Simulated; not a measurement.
# Cl2F2Sr2, revPBE: a self-consistent calculation at fixed positions

Program: an electronic-structure code (development build), plane waves with its own PAW datasets. The cell is a known structure type with other elements put in, at an estimated volume. It was generated, and needn't be a real material.

## Input

Lengths are in Å, energies in eV and positions fractional. Keys for the starting density, mixing and convergence are left out.

```yaml
crystal:
  lattice:
    - [4.295427, 0.0, 0.0]
    - [0.0, 4.295427, 0.0]
    - [0.0, 0.0, 7.050422]
  atoms:
    - { symbol: Cl, position: [0.25, 0.25, 0.6491] }
    - { symbol: Cl, position: [0.75, 0.75, 0.3509] }
    - { symbol: F, position: [0.75, 0.25, 0.0] }
    - { symbol: F, position: [0.25, 0.75, 0.0] }
    - { symbol: Sr, position: [0.25, 0.25, 0.20445] }
    - { symbol: Sr, position: [0.75, 0.75, 0.79555] }
kpoints:
  mp_grid: { grid: [4, 4, 3], shift: [0.5, 0.5, 0.0] }
magnetization:
  spin_polarized: false
scf:
  occupations: { method: cold, width: 0.1134 }
  lower_state_search: "off"
hamiltonian:
  pseudopotentials: { kind: paw }
  xc: revpbe
basis:
  ecutwfc: 420
```

## Result

- Free energy: -10895.9297 eV per cell, -1815.9883 eV per atom (its zero depends on the PAW datasets)
- Energy extrapolated to zero smearing: -10895.9297 eV per cell
- Valence electrons: 48
- k-points at the start of the run: 6
- Spin: not polarised

Electrons near each atom are the smooth valence density's integral over a sphere (radii in Å: Cl 1.28, F 0.96, Sr 1.40). The spheres may overlap, only waves up to 11 Å⁻¹ are summed, and the values aren't ionic charges.

| Atom | Electrons |
|---|---|
| Cl 1 | 6.26 |
| Cl 2 | 6.26 |
| F 3 | 6.72 |
| F 4 | 6.72 |
| Sr 5 | 7.95 |
| Sr 6 | 7.95 |

Long-wave Fourier components of the smooth valence density, as its integral over the cell times exp(-iG·r), in electrons:

| h k l | d, Å | Re | Im |
|---|---|---|---|
| 0 0 1 | 7.050 | 10.8 | 0.00 |
| 0 1 1 | 3.668 | -3.60 | 0.00 |
| 0 1 -1 | 3.668 | 3.60 | 0.00 |
| 1 0 1 | 3.668 | -3.60 | 0.00 |
| 1 0 -1 | 3.668 | 3.60 | 0.00 |
| 0 0 2 | 3.525 | 0.21 | 0.00 |
| 1 1 0 | 3.037 | -5.50 | 0.00 |
| 1 -1 0 | 3.037 | 5.50 | 0.00 |
| 1 1 1 | 2.789 | 12.1 | 0.00 |
| 1 1 -1 | 2.789 | 12.1 | 0.00 |
| 1 -1 1 | 2.789 | -12.1 | 0.00 |
| 1 -1 -1 | 2.789 | -12.1 | 0.00 |
| 0 1 2 | 2.725 | -10.3 | 0.00 |
| 0 1 -2 | 2.725 | 10.3 | 0.00 |

This state isn't known to be the ground state.
